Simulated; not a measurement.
# Rb2MoNaTe6, r2SCAN: a self-consistent calculation at fixed positions

Program: an electronic-structure code (development build), plane waves with its own PAW datasets. The cell is a known structure type with other elements put in, at an estimated volume. It was generated, and needn't be a real material.

## Input

Lengths are in Å, energies in eV and positions fractional. Keys for the starting density, mixing and convergence are left out.

```yaml
crystal:
  lattice:
    - [0.0, 5.16478587, 5.16478587]
    - [5.16478587, 0.0, 5.16478587]
    - [5.16478587, 5.16478587, 0.0]
  atoms:
    - { symbol: Rb, position: [0.25, 0.25, 0.25] }
    - { symbol: Rb, position: [0.75, 0.75, 0.75] }
    - { symbol: Mo, position: [0.0, 0.0, 0.0] }
    - { symbol: Na, position: [0.5, 0.5, 0.5] }
    - { symbol: Te, position: [0.765, 0.235, 0.235] }
    - { symbol: Te, position: [0.235, 0.765, 0.235] }
    - { symbol: Te, position: [0.235, 0.765, 0.765] }
    - { symbol: Te, position: [0.765, 0.235, 0.765] }
    - { symbol: Te, position: [0.235, 0.235, 0.765] }
    - { symbol: Te, position: [0.765, 0.765, 0.235] }
kpoints:
  mp_grid: { grid: [3, 3, 3], shift: [0.0, 0.0, 0.0] }
magnetization:
  spin_polarized: false
scf:
  occupations: { method: gaussian, width: 0.1169 }
  lower_state_search: "off"
hamiltonian:
  pseudopotentials: { kind: paw }
  xc: r2scan
basis:
  ecutwfc: 500
```

## Result

- Free energy: -54980.0595 eV per cell, -5498.0059 eV per atom (its zero depends on the PAW datasets)
- Energy extrapolated to zero smearing: -54979.9974 eV per cell
- Valence electrons: 137
- k-points at the start of the run: 4
- Spin: not polarised

Electrons near each atom are the smooth valence density's integral over a sphere (radii in Å: Rb 1.40, Mo 1.40, Na 1.40, Te 1.40). The spheres may overlap, only waves up to 11 Å⁻¹ are summed, and the values aren't ionic charges.

| Atom | Electrons |
|---|---|
| Rb 1 | 7.49 |
| Rb 2 | 7.49 |
| Mo 3 | 13.62 |
| Na 4 | 8.67 |
| Te 5 | 14.29 |
| Te 6 | 14.29 |
| Te 7 | 14.29 |
| Te 8 | 14.29 |
| Te 9 | 14.29 |
| Te 10 | 14.29 |

Long-wave Fourier components of the smooth valence density, as its integral over the cell times exp(-iG·r), in electrons:

| h k l | d, Å | Re | Im |
|---|---|---|---|
| 0 0 1 | 5.964 | 11.4 | 0.00 |
| 0 1 0 | 5.964 | 11.4 | 0.00 |
| 1 0 0 | 5.964 | 11.4 | 0.00 |
| 1 1 1 | 5.964 | 11.4 | 0.00 |
| 0 1 1 | 5.165 | 32.5 | 0.00 |
| 1 0 1 | 5.165 | 32.5 | 0.00 |
| 1 1 0 | 5.165 | 32.5 | 0.00 |
| 0 1 -1 | 3.652 | 5.51 | 0.00 |
| 1 0 -1 | 3.652 | 5.51 | 0.00 |
| 1 1 2 | 3.652 | 5.51 | 0.00 |
| 1 2 1 | 3.652 | 5.51 | 0.00 |
| 1 -1 0 | 3.652 | 5.51 | 0.00 |
| 2 1 1 | 3.652 | 5.51 | 0.00 |
| 0 1 2 | 3.115 | -0.34 | 0.00 |

This state isn't known to be the ground state.
